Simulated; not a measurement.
# Ir8Er4, r2SCAN: a self-consistent calculation at fixed positions

Program: an electronic-structure code (development build), plane waves with its own PAW datasets. The cell matches entry 1524078 of the Crystallography Open Database, at 0.967 times its volume per atom.

## Input

Lengths are in Å, energies in eV and positions fractional. Keys for the starting density, mixing and convergence are left out.

```yaml
crystal:
  lattice:
    - [3.70249815, 7.40499631, 3.70249815]
    - [3.70249815, 0.0, 3.70249815]
    - [-3.70249815, 0.0, 3.70249815]
  atoms:
    - { symbol: Ir, position: [0.125, 0.625, 0.5], spin: 1.0 }
    - { symbol: Ir, position: [0.625, 0.625, 0.0], spin: 1.0 }
    - { symbol: Ir, position: [0.375, 0.625, 0.75], spin: 1.0 }
    - { symbol: Ir, position: [0.875, 0.625, 0.25], spin: 1.0 }
    - { symbol: Ir, position: [0.375, 0.625, 0.25], spin: 1.0 }
    - { symbol: Ir, position: [0.875, 0.625, 0.75], spin: 1.0 }
    - { symbol: Ir, position: [0.125, 0.125, 0.5], spin: 1.0 }
    - { symbol: Ir, position: [0.625, 0.125, 0.0], spin: 1.0 }
    - { symbol: Er, position: [0.0, 0.0, 0.0], spin: 3.0 }
    - { symbol: Er, position: [0.5, 0.0, 0.5], spin: 3.0 }
    - { symbol: Er, position: [0.25, 0.25, 0.0], spin: 3.0 }
    - { symbol: Er, position: [0.75, 0.25, 0.5], spin: 3.0 }
kpoints:
  mp_grid: { grid: [3, 4, 4], shift: [0.5, 0.5, 0.0] }
magnetization:
  spin_polarized: true
scf:
  occupations: { method: fermi_dirac, width: 0.0342 }
hamiltonian:
  pseudopotentials: { kind: paw }
  xc: r2scan
basis:
  ecutwfc: 500
```

## Result

- Free energy: -143998.6424 eV per cell, -11999.8869 eV per atom (its zero depends on the PAW datasets)
- Energy extrapolated to zero smearing: -143998.6325 eV per cell
- Valence electrons: 224
- k-points at the start of the run: 24 (the crystal's symmetry wasn't imposed)
- Spin: collinear

Electrons near each atom are the smooth valence density's integral over a sphere (radii in Å: Ir 1.40, Er 1.40). The spheres may overlap, only waves up to 11 Å⁻¹ are summed, and the values aren't ionic charges. The spin moments are the program's own, from other spheres that don't overlap.

| Atom | Electrons | Spin moment, μB |
|---|---|---|
| Ir 1 | 16.33 | 0.00 |
| Ir 2 | 16.33 | 0.00 |
| Ir 3 | 16.33 | 0.00 |
| Ir 4 | 16.33 | 0.00 |
| Ir 5 | 16.33 | 0.00 |
| Ir 6 | 16.33 | 0.00 |
| Ir 7 | 16.33 | 0.00 |
| Ir 8 | 16.33 | 0.00 |
| Er 9 | 19.98 | 2.97 |
| Er 10 | 19.98 | 2.97 |
| Er 11 | 19.98 | 2.97 |
| Er 12 | 19.98 | 2.97 |

Long-wave Fourier components of the smooth valence density, as its integral over the cell times exp(-iG·r), in electrons:

| h k l | d, Å | Re | Im |
|---|---|---|---|
| 0 1 0 | 4.275 | -1.91 | 1.91 |
| 1 0 1 | 4.275 | -1.90 | 1.90 |
| 1 0 -1 | 4.275 | -1.90 | 1.90 |
| 2 1 0 | 4.275 | -1.90 | -1.90 |
| 1 -1 1 | 2.618 | 51.8 | 0.00 |
| 1 -1 -1 | 2.618 | 51.8 | 0.00 |
| 3 1 1 | 2.618 | 51.8 | 0.00 |
| 3 1 -1 | 2.618 | 51.8 | 0.00 |
| 0 0 2 | 2.618 | 51.8 | 0.00 |
| 2 2 0 | 2.618 | 51.8 | 0.00 |
| 2 -1 0 | 2.233 | 42.2 | -42.2 |
| 3 0 1 | 2.233 | 42.2 | 42.2 |
| 3 0 -1 | 2.233 | 42.2 | 42.2 |
| 4 1 0 | 2.233 | 42.2 | -42.2 |

This state isn't known to be the ground state. An open f shell has many self-consistent states, and a run often ends in a higher one.
